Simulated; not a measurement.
# Tl4Sr2, a composed functional: a self-consistent calculation at fixed positions

Program: an electronic-structure code (development build), plane waves with its own PAW datasets. The cell matches entry 1527561 of the Crystallography Open Database, at 1.014 times its volume per atom.

## Input

Lengths are in Å, energies in eV and positions fractional. Keys for the starting density, mixing and convergence are left out.

```yaml
crystal:
  lattice:
    - [2.549143, 4.415242, 0.0]
    - [-2.549143, 4.415242, 0.0]
    - [0.0, 0.0, 8.256329]
  atoms:
    - { symbol: Tl, position: [0.3333, 0.3334, 0.452] }
    - { symbol: Tl, position: [0.6666, 0.6667, 0.952] }
    - { symbol: Tl, position: [0.3333, 0.3334, 0.048] }
    - { symbol: Tl, position: [0.6667, 0.6667, 0.548] }
    - { symbol: Sr, position: [0.0, 0.0, 0.25] }
    - { symbol: Sr, position: [0.0, 0.0, 0.75] }
kpoints:
  mp_grid: { grid: [3, 3, 1], shift: [0, 0, 0] }
magnetization:
  spin_polarized: false
scf:
  occupations: { method: fermi_dirac }
hamiltonian:
  pseudopotentials: { kind: paw }
  xc: { preset: r2scan0, exx: 0.38 }
basis:
  ecutwfc: 500
```

## Result

The hybrid ran on the mesh above. Its free energy and density were then corrected to a 4×4×2 mesh, by adding the change that an r2SCAN run showed between the two meshes.

- Free energy: -52930.9456 eV per cell, -8821.8243 eV per atom (its zero depends on the PAW datasets)
- Valence electrons: 72
- k-points at the start of the run: 4
- Spin: not polarised

Electrons near each atom are the smooth valence density's integral over a sphere (radii in Å: Tl 1.40, Sr 1.40). The spheres may overlap, only waves up to 11 Å⁻¹ are summed, and the values aren't ionic charges.

| Atom | Electrons |
|---|---|
| Tl 1 | 11.37 |
| Tl 2 | 11.37 |
| Tl 3 | 11.37 |
| Tl 4 | 11.37 |
| Sr 5 | 7.99 |
| Sr 6 | 7.99 |

Long-wave Fourier components of the smooth valence density, as its integral over the cell times exp(-iG·r), in electrons:

| h k l | d, Å | Re | Im |
|---|---|---|---|
| 0 1 0 | 4.415 | -6.14 | 0.01 |
| 1 0 0 | 4.415 | -6.08 | 0.00 |
| 1 1 0 | 4.415 | -6.08 | 0.00 |
| 0 0 2 | 4.128 | 17.6 | 0.00 |
| 0 1 1 | 3.893 | -9.10 | 0.00 |
| 0 1 -1 | 3.893 | 9.10 | 0.00 |
| 1 0 1 | 3.893 | -9.06 | 0.00 |
| 1 0 -1 | 3.893 | 9.05 | 0.00 |
| 1 1 1 | 3.893 | 9.06 | 0.00 |
| 1 1 -1 | 3.893 | -9.05 | 0.00 |
| 0 1 2 | 3.015 | -20.7 | 0.00 |
| 0 1 -2 | 3.015 | -20.7 | 0.00 |
| 1 0 2 | 3.015 | -20.6 | 0.00 |
| 1 0 -2 | 3.015 | -20.7 | 0.00 |

This state isn't known to be the ground state.
